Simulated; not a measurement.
# S2Nb, LDA: a self-consistent calculation at fixed positions

Program: an electronic-structure code (development build), plane waves with its own PAW datasets. The cell matches entry 1520919 of the Crystallography Open Database, at 0.989 times its volume per atom.

## Input

Lengths are in Å, energies in eV and positions fractional. Keys for the starting density, mixing and convergence are left out.

```yaml
crystal:
  lattice:
    - [1.65592542, 2.88136901, 0.0]
    - [1.65592542, -2.88136901, 0.0]
    - [0.0, 0.0, -14.75553434]
  atoms:
    - { symbol: S, position: [0.253, 0.747, 0.60526] }
    - { symbol: S, position: [0.253, 0.747, 0.39474] }
    - { symbol: Nb, position: [0.9202, 0.0798, 0.5] }
kpoints:
  mp_grid: { grid: [6, 6, 2], shift: [0.0, 0.0, 0.0] }
magnetization:
  spin_polarized: false
scf:
  occupations: { method: fermi_dirac }
  lower_state_search: "off"
hamiltonian:
  pseudopotentials: { kind: paw }
  xc: lda
basis:
  ecutwfc: 420
```

## Result

- Free energy: -6184.9105 eV per cell, -2061.6368 eV per atom (its zero depends on the PAW datasets)
- Energy extrapolated to zero smearing: -6184.8694 eV per cell
- Valence electrons: 25
- k-points at the start of the run: 26
- Spin: not polarised

Electrons near each atom are the smooth valence density's integral over a sphere (radii in Å: S 1.32, Nb 1.40). The spheres may overlap, only waves up to 11 Å⁻¹ are summed, and the values aren't ionic charges.

| Atom | Electrons |
|---|---|
| S 1 | 5.41 |
| S 2 | 5.41 |
| Nb 3 | 11.53 |

Long-wave Fourier components of the smooth valence density, as the integral over the cell of the density times exp(-iG·r), in electrons:

| h k l | d, Å | Re | Im |
|---|---|---|---|
| 0 0 1 | 14.755 | -21.7 | 0.00 |
| 0 0 2 | 7.378 | 14.0 | 0.00 |
| 0 0 3 | 4.918 | -6.35 | 0.00 |
| 0 0 4 | 3.689 | 2.17 | 0.00 |
| 0 0 5 | 2.951 | -1.60 | 0.00 |
| 1 -1 0 | 2.881 | -1.42 | 5.63 |
| 0 1 0 | 2.871 | 5.55 | 1.77 |
| 1 0 0 | 2.871 | 5.55 | -1.77 |
| 1 -1 1 | 2.828 | 0.35 | -5.46 |
| 1 -1 -1 | 2.828 | 0.35 | -5.46 |
| 0 1 1 | 2.819 | -5.45 | -0.70 |
| 0 1 -1 | 2.819 | -5.45 | -0.70 |
| 1 0 1 | 2.819 | -5.45 | 0.70 |
| 1 0 -1 | 2.819 | -5.45 | 0.70 |

This state isn't known to be the ground state.
